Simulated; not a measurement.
# SnLuAuEuSi2Al2, PBE: a self-consistent calculation at fixed positions

Program: an electronic-structure code (development build), plane waves with its own PAW datasets. The cell is a stack of two films. It was generated, and needn't be a real material.

## Input

Lengths are in Å, energies in eV and positions fractional. Keys for the starting density, mixing and convergence are left out.

```yaml
crystal:
  lattice:
    - [7.639887, -0.061095, -0.120064]
    - [-0.634741, -4.332288, -0.049739]
    - [-0.094923, 0.084499, 6.166904]
  atoms:
    - { symbol: Sn, position: [0.842033, 0.81429, 0.099666] }
    - { symbol: Lu, position: [0.568197, 0.178565, 0.261574] }
    - { symbol: Au, position: [0.199039, 0.995557, 0.175093] }
    - { symbol: Eu, position: [0.392255, 0.643414, 0.720977], spin: 0.1 }
    - { symbol: Si, position: [0.651867, 0.132853, 0.909626] }
    - { symbol: Si, position: [0.140987, 0.112558, 0.546335] }
    - { symbol: Al, position: [0.040375, 0.145946, 0.889271] }
    - { symbol: Al, position: [0.789502, 0.14392, 0.522588] }
kpoints:
  mp_grid: { grid: [3, 4, 3], shift: [0.5, 0.5, 0.0] }
magnetization:
  spin_polarized: true
scf:
  occupations: { method: fermi_dirac, width: 0.0485 }
  lower_state_search: "off"
hamiltonian:
  pseudopotentials: { kind: paw }
  xc: pbe
basis:
  ecutwfc: 420
```

## Result

- Free energy: -45014.6059 eV per cell, -5626.8257 eV per atom (its zero depends on the PAW datasets)
- Valence electrons: 89
- Spin: collinear
- Total spin moment of the cell: about -7.1 μB

Electrons near each atom are the smooth valence density's integral over a sphere (radii in Å: Sn 1.40, Lu 1.40, Au 1.40, Eu 1.40, Si 1.40, Al 1.40). The spheres may overlap, only waves up to 11 Å⁻¹ are summed, and the values aren't ionic charges. The spin moments are the program's own, from other spheres that don't overlap.

| Atom | Electrons | Spin moment, μB |
|---|---|---|
| Sn 1 | 12.47 | 0.00 |
| Lu 2 | 23.28 | -0.01 |
| Au 3 | 18.02 | 0.00 |
| Eu 4 | 14.77 | -6.70 |
| Si 5 | 3.60 | 0.00 |
| Si 6 | 3.39 | 0.00 |
| Al 7 | 2.55 | 0.00 |
| Al 8 | 2.18 | 0.00 |

Long-wave Fourier components of the smooth valence density, as its integral over the cell times exp(-iG·r), in electrons:

| h k l | d, Å | Re | Im |
|---|---|---|---|
| 1 0 0 | 7.565 | -17.5 | -4.09 |
| 0 0 1 | 6.163 | 12.3 | -26.1 |
| 1 0 -1 | 4.861 | -0.33 | 1.45 |
| 1 0 1 | 4.699 | 16.8 | 5.15 |
| 0 1 0 | 4.336 | 25.0 | -3.81 |
| 1 -1 0 | 4.007 | -1.27 | -14.6 |
| 2 0 0 | 3.782 | -1.05 | -6.43 |
| 0 1 -1 | 3.593 | 28.2 | 34.5 |
| 1 1 0 | 3.557 | 11.1 | 11.2 |
| 0 1 1 | 3.502 | -9.19 | -20.5 |
| 1 -1 1 | 3.370 | -26.1 | -2.20 |
| 1 -1 -1 | 3.349 | 42.3 | -13.4 |
| 2 0 -1 | 3.275 | 16.7 | 0.21 |
| 2 0 1 | 3.175 | -31.4 | 3.36 |

This state isn't known to be the ground state.
